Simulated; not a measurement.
# Br2O4Cr2, PBE: a self-consistent calculation at fixed positions

Program: an electronic-structure code (development build), plane waves with its own PAW datasets. The cell is a known structure type with other elements put in, at an estimated volume. It was generated, and needn't be a real material.

## Input

Lengths are in Å, energies in eV and positions fractional. Keys for the starting density, mixing and convergence are left out.

```yaml
crystal:
  lattice:
    - [3.885334, 0.0, 0.0]
    - [1.942667, -9.557203, 0.0]
    - [0.0, 0.0, -3.766106]
  atoms:
    - { symbol: Br, position: [0.18534, 0.62932, 0.75] }
    - { symbol: Br, position: [0.81466, 0.37068, 0.25] }
    - { symbol: O, position: [0.03554, 0.92892, 0.75] }
    - { symbol: O, position: [0.96446, 0.07108, 0.25] }
    - { symbol: Cr, position: [0.92182, 0.15636, 0.75] }
    - { symbol: Cr, position: [0.07818, 0.84364, 0.25] }
    - { symbol: O, position: [0.41922, 0.16156, 0.75] }
    - { symbol: O, position: [0.58078, 0.83844, 0.25] }
kpoints:
  mp_grid: { grid: [5, 2, 5], shift: [0.0, 0.0, 0.0] }
magnetization:
  spin_polarized: false
scf:
  occupations: { method: fermi_dirac, width: 0.065 }
  lower_state_search: "off"
hamiltonian:
  pseudopotentials: { kind: paw }
  xc: pbe
basis:
  ecutwfc: 420
```

## Result

- Free energy: -14588.3813 eV per cell, -1823.5477 eV per atom (its zero depends on the PAW datasets)
- Energy extrapolated to zero smearing: -14588.3327 eV per cell
- Valence electrons: 66
- k-points at the start of the run: 18
- Spin: not polarised

Electrons near each atom are the smooth valence density's integral over a sphere (radii in Å: Br 1.40, O 0.95, Cr 1.40). The spheres may overlap, only waves up to 11 Å⁻¹ are summed, and the values aren't ionic charges.

| Atom | Electrons |
|---|---|
| Br 1 | 5.91 |
| Br 2 | 5.91 |
| O 3 | 5.49 |
| O 4 | 5.49 |
| Cr 5 | 13.49 |
| Cr 6 | 13.49 |
| O 7 | 5.48 |
| O 8 | 5.48 |

Long-wave Fourier components of the smooth valence density, as its integral over the cell times exp(-iG·r), in electrons:

| h k l | d, Å | Re | Im |
|---|---|---|---|
| 0 1 0 | 9.557 | 22.6 | 0.00 |
| 0 2 0 | 4.779 | -7.36 | 0.00 |
| 1 0 0 | 3.808 | 22.4 | 0.00 |
| 1 1 0 | 3.808 | 22.4 | 0.00 |
| 0 1 1 | 3.504 | 15.3 | 0.00 |
| 0 1 -1 | 3.504 | -15.3 | 0.00 |
| 1 2 0 | 3.317 | 2.55 | 0.00 |
| 1 -1 0 | 3.317 | 2.55 | 0.00 |
| 0 3 0 | 3.186 | -20.7 | 0.00 |
| 0 2 1 | 2.958 | 23.2 | 0.00 |
| 0 2 -1 | 2.958 | -23.2 | 0.00 |
| 1 3 0 | 2.725 | 1.09 | 0.00 |
| 1 -2 0 | 2.725 | 1.09 | 0.00 |
| 1 0 1 | 2.678 | 1.71 | 0.00 |

This state isn't known to be the ground state.
